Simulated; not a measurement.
# TiCaO3, BLYP: a self-consistent calculation at fixed positions

Program: an electronic-structure code (development build), plane waves with its own PAW datasets. The cell is a crystal's, with a point defect. It was generated, and needn't be a real material.

## Input

Lengths are in Å, energies in eV and positions fractional. Keys for the starting density, mixing and convergence are left out.

```yaml
crystal:
  lattice:
    - [3.940498, 0.040276, 0.074405]
    - [0.040276, 3.934492, 0.017784]
    - [0.074405, 0.017784, 3.789369]
  atoms:
    - { symbol: Ti, position: [0.973829, 0.985254, 0.007026] }
    - { symbol: Ca, position: [0.488503, 0.510124, 0.516959] }
    - { symbol: O, position: [0.026895, 0.511899, 0.524615] }
    - { symbol: O, position: [0.513913, 0.013597, 0.503651] }
    - { symbol: O, position: [0.512308, 0.514784, 0.014956] }
kpoints:
  mp_grid: { grid: [5, 5, 5], shift: [0.5, 0.0, 0.5] }
magnetization:
  spin_polarized: false
scf:
  occupations: { method: fermi_dirac }
  lower_state_search: "off"
hamiltonian:
  pseudopotentials: { kind: paw }
  xc: blyp
basis:
  ecutwfc: 420
```

## Result

- Free energy: -6032.4365 eV per cell, -1206.4873 eV per atom (its zero depends on the PAW datasets)
- Energy extrapolated to zero smearing: -6032.3169 eV per cell
- Valence electrons: 40
- k-points at the start of the run: 63
- Spin: not polarised

Electrons near each atom are the smooth valence density's integral over a sphere (radii in Å: Ti 1.40, Ca 1.40, O 0.95). The spheres may overlap, only waves up to 11 Å⁻¹ are summed, and the values aren't ionic charges.

| Atom | Electrons |
|---|---|
| Ti 1 | 10.13 |
| Ca 2 | 10.65 |
| O 3 | 5.66 |
| O 4 | 5.63 |
| O 5 | 5.66 |

Long-wave Fourier components of the smooth valence density, as its integral over the cell times exp(-iG·r), in electrons:

| h k l | d, Å | Re | Im |
|---|---|---|---|
| 1 0 0 | 3.938 | -3.89 | 0.93 |
| 0 1 0 | 3.934 | -3.75 | 1.69 |
| 0 0 1 | 3.787 | -3.65 | 0.80 |
| 1 1 0 | 2.812 | 7.84 | 2.87 |
| 1 0 1 | 2.784 | 8.10 | 2.27 |
| 1 -1 0 | 2.755 | 7.74 | 1.68 |
| 0 1 1 | 2.740 | 7.68 | -0.29 |
| 0 1 -1 | 2.717 | 7.65 | 1.75 |
| 1 0 -1 | 2.679 | 7.38 | 2.00 |
| 1 1 1 | 2.295 | 11.4 | -1.37 |
| 1 -1 1 | 2.250 | 11.7 | -1.19 |
| 1 1 -1 | 2.222 | 11.3 | 0.07 |
| 1 -1 -1 | 2.206 | 11.6 | 0.28 |
| 2 0 0 | 1.969 | 16.7 | 0.08 |

This state isn't known to be the ground state.
